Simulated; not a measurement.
# NH2, BLYP: a self-consistent calculation at fixed positions

Program: an electronic-structure code (development build), plane waves with its own PAW datasets. The system is an isolated atom, molecule or cluster in a periodic box.

## Input

Lengths are in Å, energies in eV and positions fractional. Keys for the starting density, mixing and convergence are left out.

```yaml
crystal:
  lattice:
    - [9.66173, 0.0, 0.0]
    - [0.0, 9.17837, 0.0]
    - [0.0, 0.0, 9.953217]
  atoms:
    - { symbol: "N", position: [0.544763715, 0.526862053, 0.473477984] }
    - { symbol: H, position: [0.449467658, 0.513603171, 0.436304681] }
    - { symbol: H, position: [0.550532342, 0.473137947, 0.563695319] }
kpoints:
  mp_grid: { grid: [1, 1, 1], shift: [0.0, 0.0, 0.0] }
magnetization:
  spin_polarized: false
scf:
  occupations: { method: fermi_dirac }
  lower_state_search: "off"
hamiltonian:
  pseudopotentials: { kind: paw }
  xc: blyp
total_charge: 1
basis:
  ecutwfc: 420
```

## Result

- Free energy: -405.0999 eV per cell, -135.0333 eV per atom (its zero depends on the PAW datasets)
- Energy extrapolated to zero smearing: -405.0758 eV per cell
- Valence electrons: 6
- k-points at the start of the run: 1
- Spin: not polarised

Electrons near each atom are the smooth valence density's integral over a sphere (radii in Å: N 1.02, H 0.66). The spheres may overlap, only waves up to 11 Å⁻¹ are summed, and the values aren't ionic charges.

| Atom | Electrons |
|---|---|
| N 1 | 4.60 |
| H 2 | 0.96 |
| H 3 | 0.90 |

Long-wave Fourier components of the smooth valence density, as its integral over the cell times exp(-iG·r), in electrons:

| h k l | d, Å | Re | Im |
|---|---|---|---|
| 0 0 1 | 9.953 | -5.63 | -0.77 |
| 1 0 0 | 9.662 | -5.52 | 1.29 |
| 0 1 0 | 9.178 | -5.70 | 0.74 |
| 1 0 1 | 6.933 | 5.25 | -0.51 |
| 1 0 -1 | 6.933 | 5.11 | -1.93 |
| 0 1 1 | 6.747 | 5.58 | 0.03 |
| 0 1 -1 | 6.747 | 5.12 | -1.41 |
| 1 1 0 | 6.654 | 5.03 | -1.87 |
| 1 -1 0 | 6.654 | 5.45 | -0.55 |
| 1 1 1 | 5.532 | -5.00 | 1.16 |
| 1 1 -1 | 5.532 | -4.46 | 2.39 |
| 1 -1 1 | 5.532 | -4.98 | -0.20 |
| 1 -1 -1 | 5.532 | -5.27 | 1.25 |
| 0 0 2 | 4.977 | 4.65 | 1.35 |

This state isn't known to be the ground state.
